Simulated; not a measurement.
# Tl2S2Zr2, HSE06: a self-consistent calculation at fixed positions

Program: an electronic-structure code (development build), plane waves with its own PAW datasets. The cell is a known structure type with other elements put in, at an estimated volume. It was generated, and needn't be a real material.

## Input

Lengths are in Å, energies in eV and positions fractional. Keys for the starting density, mixing and convergence are left out.

```yaml
crystal:
  lattice:
    - [3.854412, 0.0, 0.0]
    - [0.0, 3.854412, 0.0]
    - [0.0, 0.0, 8.891524]
  atoms:
    - { symbol: Tl, position: [0.0, 0.0, 0.0] }
    - { symbol: Tl, position: [0.5, 0.5, 0.0] }
    - { symbol: S, position: [0.5, 0.0, 0.6219] }
    - { symbol: S, position: [0.0, 0.5, 0.3781] }
    - { symbol: Zr, position: [0.5, 0.0, 0.2574] }
    - { symbol: Zr, position: [0.0, 0.5, 0.7426] }
kpoints:
  mp_grid: { grid: [3, 3, 1], shift: [0, 0, 0] }
magnetization:
  spin_polarized: false
scf:
  occupations: { method: fermi_dirac }
hamiltonian:
  pseudopotentials: { kind: paw }
  xc: hse06
basis:
  ecutwfc: 420
```

## Result

The hybrid ran on the mesh above. Its free energy and density were then corrected to a 5×5×2 mesh, by adding the change that a PBE run showed between the two meshes.

- Free energy: -33075.1432 eV per cell, -5512.5239 eV per atom (its zero depends on the PAW datasets)
- Valence electrons: 62
- k-points at the start of the run: 3
- Spin: not polarised

Electrons near each atom are the smooth valence density's integral over a sphere (radii in Å: Tl 1.40, S 1.32, Zr 1.40). The spheres may overlap, only waves up to 11 Å⁻¹ are summed, and the values aren't ionic charges.

| Atom | Electrons |
|---|---|
| Tl 1 | 11.74 |
| Tl 2 | 11.74 |
| S 3 | 5.22 |
| S 4 | 5.22 |
| Zr 5 | 9.71 |
| Zr 6 | 9.71 |

Long-wave Fourier components of the smooth valence density, as its integral over the cell times exp(-iG·r), in electrons:

| h k l | d, Å | Re | Im |
|---|---|---|---|
| 0 0 1 | 8.892 | 15.0 | 0.00 |
| 0 0 2 | 4.446 | 2.90 | 0.00 |
| 0 1 1 | 3.536 | 0.00 | -9.02 |
| 0 1 -1 | 3.536 | 0.00 | 9.02 |
| 1 0 1 | 3.536 | 0.00 | 9.02 |
| 1 0 -1 | 3.536 | 0.00 | -9.02 |
| 0 0 3 | 2.964 | 18.2 | 0.00 |
| 0 1 2 | 2.912 | 0.00 | -4.06 |
| 0 1 -2 | 2.912 | 0.00 | 4.06 |
| 1 0 2 | 2.912 | 0.00 | 4.06 |
| 1 0 -2 | 2.912 | 0.00 | -4.06 |
| 1 1 0 | 2.725 | -2.19 | 0.00 |
| 1 -1 0 | 2.725 | -2.19 | 0.00 |
| 1 1 1 | 2.606 | 14.9 | 0.00 |

This state isn't known to be the ground state.
